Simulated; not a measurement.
# AsO6C3H3, r2SCAN: a self-consistent calculation at fixed positions

Program: an electronic-structure code (development build), plane waves with its own PAW datasets. The cell is a known structure type with other elements put in, at an estimated volume, with no exact symmetry. It was generated, and needn't be a real material.

## Input

Lengths are in Å, energies in eV and positions fractional. Keys for the starting density, mixing and convergence are left out.

```yaml
crystal:
  lattice:
    - [5.10633801, 2.93157773, 1.4160549]
    - [-5.18604309, 3.1381523, 1.26140606]
    - [0.13904563, -6.04494001, 1.282805]
  atoms:
    - { symbol: As, position: [0.497082, 0.503004, 0.486351] }
    - { symbol: O, position: [0.352944, 0.362869, 0.774637] }
    - { symbol: O, position: [0.779886, 0.378092, 0.376451] }
    - { symbol: O, position: [0.341536, 0.761008, 0.364773] }
    - { symbol: O, position: [0.07842, 0.079861, 0.794414] }
    - { symbol: O, position: [0.78916, 0.06592, 0.079491] }
    - { symbol: O, position: [0.085989, 0.82529, 0.075801] }
    - { symbol: C, position: [0.102537, 0.091826, 0.647433] }
    - { symbol: C, position: [0.628974, 0.074695, 0.084052] }
    - { symbol: C, position: [0.141367, 0.654663, 0.125257] }
    - { symbol: H, position: [0.860729, 0.861895, 0.360052] }
    - { symbol: H, position: [0.349315, 0.888235, 0.890464] }
    - { symbol: H, position: [0.85031, 0.340133, 0.831622] }
kpoints:
  mp_grid: { grid: [5, 5, 5], shift: [0.5, 0.0, 0.5] }
magnetization:
  spin_polarized: false
scf:
  occupations: { method: fermi_dirac }
  lower_state_search: "off"
hamiltonian:
  pseudopotentials: { kind: paw }
  xc: r2scan
basis:
  ecutwfc: 500
```

## Result

- Free energy: -9062.0085 eV per cell, -697.0776 eV per atom (its zero depends on the PAW datasets)
- Energy extrapolated to zero smearing: -9062.0084 eV per cell
- Valence electrons: 66
- k-points at the start of the run: 63
- Spin: not polarised

Electrons near each atom are the smooth valence density's integral over a sphere (radii in Å: As 1.40, O 0.95, C 1.06, H 0.66). The spheres may overlap, only waves up to 11 Å⁻¹ are summed, and the values aren't ionic charges.

| Atom | Electrons |
|---|---|
| As 1 | 13.12 |
| O 2 | 6.08 |
| O 3 | 5.91 |
| O 4 | 6.38 |
| O 5 | 6.46 |
| O 6 | 6.45 |
| O 7 | 5.80 |
| C 8 | 7.33 |
| C 9 | 6.91 |
| C 10 | 6.35 |
| H 11 | 0.95 |
| H 12 | 0.96 |
| H 13 | 0.78 |

Long-wave Fourier components of the smooth valence density, as its integral over the cell times exp(-iG·r), in electrons:

| h k l | d, Å | Re | Im |
|---|---|---|---|
| 0 1 -1 | 5.308 | 9.47 | -1.31 |
| 1 -1 0 | 5.141 | 9.20 | 0.57 |
| 1 0 -1 | 5.125 | 7.59 | -1.59 |
| 1 0 0 | 3.655 | -3.42 | -4.57 |
| 0 0 1 | 3.611 | -3.86 | -3.46 |
| 0 1 0 | 3.604 | -2.73 | -2.03 |
| 1 -2 1 | 3.035 | -4.42 | 3.25 |
| 1 1 -2 | 3.025 | -3.32 | 1.41 |
| 1 -1 1 | 3.018 | -9.52 | 17.0 |
| 1 1 -1 | 3.003 | -10.8 | 18.4 |
| 2 -1 -1 | 2.932 | -5.71 | -4.27 |
| 1 -1 -1 | 2.896 | -9.03 | -15.4 |
| 0 2 -2 | 2.654 | 19.0 | 1.47 |
| 0 1 -2 | 2.605 | -7.32 | 14.4 |

This state isn't known to be the ground state.
